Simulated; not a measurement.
# O6YbEr2Ag, r2SCAN: a self-consistent calculation at fixed positions

Program: an electronic-structure code (development build), plane waves with its own PAW datasets. The cell is a known structure type with other elements put in, then strained and with its atoms displaced. It was generated, and needn't be a real material.

## Input

Lengths are in Å, energies in eV and positions fractional. Keys for the starting density, mixing and convergence are left out.

```yaml
crystal:
  lattice:
    - [-0.077834, 3.986655, 4.250206]
    - [4.160682, -0.007021, 4.179392]
    - [4.206573, 3.961733, -0.052911]
  atoms:
    - { symbol: O, position: [0.739288, 0.251321, 0.248392] }
    - { symbol: O, position: [0.254113, 0.748232, 0.246748] }
    - { symbol: O, position: [0.249754, 0.753831, 0.759927] }
    - { symbol: O, position: [0.751691, 0.252138, 0.742228] }
    - { symbol: O, position: [0.247579, 0.242647, 0.754974] }
    - { symbol: O, position: [0.758081, 0.751127, 0.251147] }
    - { symbol: Yb, position: [0.503141, 0.503468, 0.487619] }
    - { symbol: Er, position: [0.262462, 0.252893, 0.24356] }
    - { symbol: Er, position: [0.747553, 0.750238, 0.744881] }
    - { symbol: Ag, position: [0.996684, 0.994502, 0.002339] }
kpoints:
  mp_grid: { grid: [4, 4, 4], shift: [0.5, 0.5, 0.5] }
magnetization:
  spin_polarized: false
scf:
  occupations: { method: gaussian, width: 0.0322 }
  lower_state_search: standard
hamiltonian:
  pseudopotentials: { kind: paw }
  xc: r2scan
basis:
  ecutwfc: 500
```

## Result

- Free energy: -49018.0257 eV per cell, -4901.8026 eV per atom (its zero depends on the PAW datasets)
- Energy extrapolated to zero smearing: -49017.9966 eV per cell
- Valence electrons: 123
- k-points at the start of the run: 32
- Spin: not polarised

Electrons near each atom are the smooth valence density's integral over a sphere (radii in Å: O 0.95, Yb 1.40, Er 1.40, Ag 1.40). The spheres may overlap, only waves up to 11 Å⁻¹ are summed, and the values aren't ionic charges.

| Atom | Electrons |
|---|---|
| O 1 | 5.64 |
| O 2 | 5.72 |
| O 3 | 5.62 |
| O 4 | 5.69 |
| O 5 | 5.60 |
| O 6 | 5.64 |
| Yb 7 | 22.84 |
| Er 8 | 19.65 |
| Er 9 | 19.64 |
| Ag 10 | 18.59 |

Long-wave Fourier components of the smooth valence density, as its integral over the cell times exp(-iG·r), in electrons:

| h k l | d, Å | Re | Im |
|---|---|---|---|
| 1 0 0 | 4.847 | -6.16 | 0.76 |
| 0 0 1 | 4.807 | -3.79 | -1.79 |
| 0 1 0 | 4.743 | -4.42 | 0.96 |
| 1 1 1 | 4.732 | -1.25 | -0.12 |
| 1 1 0 | 4.240 | 10.6 | 1.43 |
| 0 1 1 | 4.221 | 10.5 | 1.27 |
| 1 0 1 | 3.978 | 10.3 | 0.55 |
| 1 0 -1 | 3.036 | 48.9 | -4.20 |
| 1 2 1 | 2.949 | 48.1 | 1.04 |
| 2 1 1 | 2.907 | 47.5 | 0.56 |
| 1 -1 0 | 2.906 | 47.7 | -1.37 |
| 0 1 -1 | 2.895 | 47.5 | -2.25 |
| 1 1 2 | 2.884 | 47.4 | 2.55 |
| 2 1 0 | 2.565 | -2.47 | 1.53 |

This state isn't known to be the ground state.
